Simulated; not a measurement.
# N3O6CdCs, a composed functional: a self-consistent calculation at fixed positions

Program: an electronic-structure code (development build), plane waves with its own PAW datasets. The cell matches entry 1531096 of the Crystallography Open Database, at 0.997 times its volume per atom.

## Input

Lengths are in Å, energies in eV and positions fractional. Keys for the starting density, mixing and convergence are left out.

```yaml
crystal:
  lattice:
    - [3.860946, 2.229115, 3.135504]
    - [-3.860946, 2.229115, 3.135504]
    - [0.0, -4.45824, 3.135504]
  atoms:
    - { symbol: "N", position: [0.0395, 0.0897, 0.4851] }
    - { symbol: "N", position: [0.4851, 0.0395, 0.0897] }
    - { symbol: "N", position: [0.0897, 0.4851, 0.0395] }
    - { symbol: O, position: [0.8699, 0.0041, 0.6095] }
    - { symbol: O, position: [0.6095, 0.8699, 0.0041] }
    - { symbol: O, position: [0.0041, 0.6095, 0.8699] }
    - { symbol: Cd, position: [0.0194, 0.0193, 0.0194] }
    - { symbol: O, position: [0.2497, 0.0769, 0.5715] }
    - { symbol: O, position: [0.5715, 0.2497, 0.0769] }
    - { symbol: O, position: [0.0769, 0.5715, 0.2497] }
    - { symbol: Cs, position: [0.5553, 0.5552, 0.5553] }
kpoints:
  mp_grid: { grid: [4, 4, 4], shift: [0.0, 0.0, 0.0] }
magnetization:
  spin_polarized: false
scf:
  occupations: { method: methfessel_paxton, width: 0.2464 }
  lower_state_search: "off"
hamiltonian:
  pseudopotentials: { kind: paw }
  xc: { exchange: r2scan, correlation: pbe }
basis:
  ecutwfc: 500
```

## Result

- Free energy: -18510.5091 eV per cell, -1682.7736 eV per atom (its zero depends on the PAW datasets)
- Energy extrapolated to zero smearing: -18510.5091 eV per cell
- Valence electrons: 80
- k-points at the start of the run: 36
- Spin: not polarised

Electrons near each atom are the smooth valence density's integral over a sphere (radii in Å: N 1.02, O 0.95, Cd 1.40, Cs 1.40). The spheres may overlap, only waves up to 11 Å⁻¹ are summed, and the values aren't ionic charges.

| Atom | Electrons |
|---|---|
| N 1 | 6.12 |
| N 2 | 6.12 |
| N 3 | 6.12 |
| O 4 | 6.03 |
| O 5 | 6.03 |
| O 6 | 6.03 |
| Cd 7 | 18.48 |
| O 8 | 6.00 |
| O 9 | 6.00 |
| O 10 | 6.00 |
| Cs 11 | 6.71 |

Long-wave Fourier components of the smooth valence density, as its integral over the cell times exp(-iG·r), in electrons:

| h k l | d, Å | Re | Im |
|---|---|---|---|
| 0 0 1 | 5.450 | 19.7 | -2.09 |
| 0 1 0 | 5.450 | 19.7 | -2.08 |
| 1 0 0 | 5.450 | 19.7 | -2.09 |
| 0 1 -1 | 3.861 | 11.4 | -0.91 |
| 1 0 -1 | 3.861 | 11.4 | 0.93 |
| 1 -1 0 | 3.861 | 11.4 | -0.94 |
| 0 1 1 | 3.847 | 5.52 | 3.17 |
| 1 0 1 | 3.847 | 5.52 | 3.15 |
| 1 1 0 | 3.847 | 5.52 | 3.17 |
| 1 -1 1 | 3.151 | -5.83 | 6.91 |
| 1 -1 -1 | 3.151 | -5.82 | -6.93 |
| 1 1 -1 | 3.151 | -5.82 | 6.93 |
| 1 1 1 | 3.135 | 1.30 | 10.6 |
| 0 0 2 | 2.725 | 25.8 | -14.5 |

This state isn't known to be the ground state.
